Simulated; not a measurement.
# Ti, r2SCAN: a self-consistent calculation at fixed positions

Program: an electronic-structure code (development build), plane waves with its own PAW datasets. The system is an isolated atom, molecule or cluster in a periodic box.

## Input

Lengths are in Å, energies in eV and positions fractional. Keys for the starting density, mixing and convergence are left out.

```yaml
crystal:
  lattice:
    - [9.822232, 0.0, 0.0]
    - [0.0, 9.822232, 0.0]
    - [0.0, 0.0, 9.822232]
  atoms:
    - { symbol: Ti, position: [0.5, 0.5, 0.5], spin: 2.0 }
kpoints:
  mp_grid: { grid: [1, 1, 1], shift: [0.0, 0.0, 0.0] }
magnetization:
  spin_polarized: true
scf:
  occupations: { method: fermi_dirac, width: 0.0355 }
hamiltonian:
  pseudopotentials: { kind: paw }
  xc: r2scan
basis:
  ecutwfc: 500
```

## Result

- Free energy: -2499.7169 eV per cell, -2499.7169 eV per atom (its zero depends on the PAW datasets)
- Energy extrapolated to zero smearing: -2499.7169 eV per cell
- Valence electrons: 12
- k-points at the start of the run: 1 (the crystal's symmetry wasn't imposed)
- Spin: collinear
- Total spin moment of the cell: about 4.0 μB

Electrons near each atom are the smooth valence density's integral over a sphere (radii in Å: Ti 1.40). The spheres may overlap, only waves up to 11 Å⁻¹ are summed, and the values aren't ionic charges. The spin moments are the program's own, from other spheres that don't overlap.

| Atom | Electrons | Spin moment, μB |
|---|---|---|
| Ti 1 | 10.62 | 3.99 |

Long-wave Fourier components of the smooth valence density, as its integral over the cell times exp(-iG·r), in electrons:

| h k l | d, Å | Re | Im |
|---|---|---|---|
| 0 0 1 | 9.822 | -11.3 | 0.00 |
| 0 1 0 | 9.822 | -11.3 | 0.00 |
| 1 0 0 | 9.822 | -11.3 | 0.00 |
| 0 1 1 | 6.945 | 10.7 | 0.00 |
| 0 1 -1 | 6.945 | 10.7 | 0.00 |
| 1 0 1 | 6.945 | 10.7 | 0.00 |
| 1 0 -1 | 6.945 | 10.7 | 0.00 |
| 1 1 0 | 6.945 | 10.7 | 0.00 |
| 1 -1 0 | 6.945 | 10.7 | 0.00 |
| 1 1 1 | 5.671 | -10.2 | 0.00 |
| 1 1 -1 | 5.671 | -10.1 | 0.00 |
| 1 -1 1 | 5.671 | -10.1 | 0.00 |
| 1 -1 -1 | 5.671 | -10.1 | 0.00 |
| 0 0 2 | 4.911 | 9.70 | 0.00 |

This state isn't known to be the ground state.
